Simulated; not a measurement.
# Cs2N2O6, PBE: a self-consistent calculation at fixed positions

Program: an electronic-structure code (development build), plane waves with its own PAW datasets. The cell is strained, with displaced atoms. It was generated, and needn't be a real material.

## Input

Lengths are in Å, energies in eV and positions fractional. Keys for the starting density, mixing and convergence are left out.

```yaml
crystal:
  lattice:
    - [5.704293, -0.009958, 0.062364]
    - [-0.008774, 5.140474, 0.10664]
    - [0.053186, 0.103218, 4.85876]
  atoms:
    - { symbol: Cs, position: [0.985107, 0.493982, 0.588793] }
    - { symbol: Cs, position: [0.509061, 0.000949, 0.412951] }
    - { symbol: "N", position: [0.015187, 0.00014, 0.006112] }
    - { symbol: "N", position: [0.510275, 0.518976, 0.996885] }
    - { symbol: O, position: [0.181264, 0.999592, 0.883709] }
    - { symbol: O, position: [0.821816, 0.976027, 0.893956] }
    - { symbol: O, position: [0.671892, 0.481281, 0.128551] }
    - { symbol: O, position: [0.324346, 0.501692, 0.106085] }
    - { symbol: O, position: [0.002533, 0.98545, 0.282357] }
    - { symbol: O, position: [0.502677, 0.497158, 0.766525] }
kpoints:
  mp_grid: { grid: [3, 4, 4], shift: [0.0, 0.5, 0.5] }
magnetization:
  spin_polarized: false
scf:
  occupations: { method: cold, width: 0.0279 }
  lower_state_search: "off"
hamiltonian:
  pseudopotentials: { kind: paw }
  xc: pbe
basis:
  ecutwfc: 420
```

## Result

- Free energy: -15505.3090 eV per cell, -1550.5309 eV per atom (its zero depends on the PAW datasets)
- Energy extrapolated to zero smearing: -15505.3090 eV per cell
- Valence electrons: 64
- k-points at the start of the run: 24
- Spin: not polarised

Electrons near each atom are the smooth valence density's integral over a sphere (radii in Å: Cs 1.40, N 1.02, O 0.95). The spheres may overlap, only waves up to 11 Å⁻¹ are summed, and the values aren't ionic charges.

| Atom | Electrons |
|---|---|
| Cs 1 | 6.75 |
| Cs 2 | 6.75 |
| N 3 | 7.14 |
| N 4 | 8.07 |
| O 5 | 6.35 |
| O 6 | 6.02 |
| O 7 | 6.30 |
| O 8 | 6.23 |
| O 9 | 5.85 |
| O 10 | 6.35 |

Long-wave Fourier components of the smooth valence density, as the integral over the cell of the density times exp(-iG·r), in electrons:

| h k l | d, Å | Re | Im |
|---|---|---|---|
| 1 0 0 | 5.703 | -0.37 | 0.76 |
| 0 1 0 | 5.137 | -0.08 | 0.87 |
| 0 0 1 | 4.855 | 13.7 | -0.34 |
| 1 -1 0 | 3.825 | 17.0 | -1.39 |
| 1 1 0 | 3.809 | 16.8 | -0.22 |
| 1 0 1 | 3.737 | -1.25 | -0.60 |
| 1 0 -1 | 3.657 | -1.93 | -1.10 |
| 0 1 1 | 3.605 | -1.55 | -0.74 |
| 0 1 -1 | 3.457 | -1.05 | 1.86 |
| 1 1 1 | 3.066 | 17.0 | -0.78 |
| 1 -1 -1 | 3.029 | 16.8 | -0.25 |
| 1 -1 1 | 2.981 | 16.0 | 0.56 |
| 1 1 -1 | 2.932 | 15.1 | 1.27 |
| 2 0 0 | 2.852 | 8.65 | -0.92 |

This state isn't known to be the ground state.
